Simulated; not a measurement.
# ScH2, PBE0: a self-consistent calculation at fixed positions

Program: an electronic-structure code (development build), plane waves with its own PAW datasets. The cell is strained, with displaced atoms. It was generated, and needn't be a real material.

## Input

Lengths are in Å, energies in eV and positions fractional. Keys for the starting density, mixing and convergence are left out.

```yaml
crystal:
  lattice:
    - [0.000573, 2.446775, 2.431434]
    - [2.385075, -0.007837, 2.439845]
    - [2.360587, 2.430697, 0.016651]
  atoms:
    - { symbol: Sc, position: [0.996524, 0.001406, 0.002277] }
    - { symbol: H, position: [0.252836, 0.243053, 0.258917] }
    - { symbol: H, position: [0.756343, 0.751083, 0.74521] }
kpoints:
  mp_grid: { grid: [4, 4, 4], shift: [0, 0, 0] }
magnetization:
  spin_polarized: false
scf:
  occupations: { method: fermi_dirac }
hamiltonian:
  pseudopotentials: { kind: paw }
  xc: pbe0
basis:
  ecutwfc: 420
```

## Result

The hybrid ran on the mesh above. Its free energy and density were then corrected to a 6×6×6 mesh, by adding the change that a PBE run showed between the two meshes.

- Free energy: -2170.1669 eV per cell, -723.3890 eV per atom (its zero depends on the PAW datasets)
- Valence electrons: 13
- k-points at the start of the run: 36
- Spin: not polarised

Electrons near each atom are the smooth valence density's integral over a sphere (radii in Å: Sc 1.40, H 0.66). The spheres may overlap, only waves up to 11 Å⁻¹ are summed, and the values aren't ionic charges.

| Atom | Electrons |
|---|---|
| Sc 1 | 9.54 |
| H 2 | 0.71 |
| H 3 | 0.71 |

Long-wave Fourier components of the smooth valence density, as the integral over the cell of the density times exp(-iG·r), in electrons:

| h k l | d, Å | Re | Im |
|---|---|---|---|
| 0 1 0 | 2.803 | 5.90 | -0.05 |
| 1 1 1 | 2.791 | 5.85 | -0.01 |
| 1 0 0 | 2.789 | 5.85 | 0.13 |
| 0 0 1 | 2.765 | 5.71 | -0.08 |
| 1 0 1 | 2.443 | 3.93 | 0.10 |
| 1 1 0 | 2.427 | 3.90 | 0.08 |
| 0 1 1 | 2.372 | 3.81 | -0.12 |
| 2 1 1 | 1.725 | 3.98 | 0.02 |
| 0 1 -1 | 1.719 | 3.95 | 0.04 |
| 1 -1 0 | 1.710 | 3.93 | 0.06 |
| 1 2 1 | 1.706 | 3.90 | -0.04 |
| 1 1 2 | 1.693 | 3.84 | -0.08 |
| 1 0 -1 | 1.688 | 3.82 | 0.10 |
| 1 -1 1 | 1.472 | 2.25 | 0.04 |

This state isn't known to be the ground state.
